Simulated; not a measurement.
# F5ReK2, a composed functional: a self-consistent calculation at fixed positions

Program: an electronic-structure code (development build), plane waves with its own PAW datasets. The cell is a crystal's, with a point defect. It was generated, and needn't be a real material.

## Input

Lengths are in Å, energies in eV and positions fractional. Keys for the starting density, mixing and convergence are left out.

```yaml
crystal:
  lattice:
    - [2.88774, 5.069226, 0.028576]
    - [-2.942102, 5.100612, 0.046243]
    - [-0.013857, 0.03388, 4.616081]
  atoms:
    - { symbol: F, position: [0.131645, 0.703061, 0.773625] }
    - { symbol: F, position: [0.143748, 0.162584, 0.794444] }
    - { symbol: F, position: [0.630513, 0.161304, 0.762349] }
    - { symbol: F, position: [0.341026, 0.839257, 0.204447] }
    - { symbol: F, position: [0.807322, 0.844761, 0.205498] }
    - { symbol: Re, position: [0.019242, 0.994426, 0.979396] }
    - { symbol: K, position: [0.321031, 0.307581, 0.288618] }
    - { symbol: K, position: [0.660663, 0.673924, 0.687317] }
kpoints:
  mp_grid: { grid: [4, 4, 4], shift: [0.0, 0.0, 0.0] }
magnetization:
  spin_polarized: false
scf:
  occupations: { method: fermi_dirac }
  lower_state_search: "off"
hamiltonian:
  pseudopotentials: { kind: paw }
  xc: { exchange: { slater: 0.15, rpw86: 0.85 }, correlation: lyp }
basis:
  ecutwfc: 420
```

## Result

- Free energy: -18015.4009 eV per cell, -2251.9251 eV per atom (its zero depends on the PAW datasets)
- Energy extrapolated to zero smearing: -18015.2431 eV per cell
- Valence electrons: 68
- k-points at the start of the run: 36
- Spin: not polarised

Electrons near each atom are the smooth valence density's integral over a sphere (radii in Å: F 0.96, Re 1.40, K 1.40). The spheres may overlap, only waves up to 11 Å⁻¹ are summed, and the values aren't ionic charges.

| Atom | Electrons |
|---|---|
| F 1 | 6.81 |
| F 2 | 6.88 |
| F 3 | 6.66 |
| F 4 | 6.74 |
| F 5 | 6.68 |
| Re 6 | 14.69 |
| K 7 | 7.82 |
| K 8 | 7.82 |

Long-wave Fourier components of the smooth valence density, as its integral over the cell times exp(-iG·r), in electrons:

| h k l | d, Å | Re | Im |
|---|---|---|---|
| 1 1 0 | 5.084 | 5.03 | 3.45 |
| 0 1 0 | 5.081 | 18.1 | 6.11 |
| 1 0 0 | 5.034 | 7.41 | -6.04 |
| 0 0 1 | 4.616 | 13.5 | 7.54 |
| 1 1 1 | 3.443 | 13.5 | 5.27 |
| 0 1 1 | 3.438 | 16.9 | 0.25 |
| 1 0 1 | 3.406 | 7.29 | 1.99 |
| 1 0 -1 | 3.398 | 15.7 | -8.16 |
| 0 1 -1 | 3.395 | 9.08 | 2.61 |
| 1 1 -1 | 3.393 | 8.11 | -6.05 |
| 1 2 0 | 2.944 | 12.2 | 2.16 |
| 2 1 0 | 2.917 | 2.16 | -3.61 |
| 1 -1 0 | 2.915 | 12.5 | -2.64 |
| 2 2 0 | 2.542 | -10.6 | -0.27 |

This state isn't known to be the ground state.
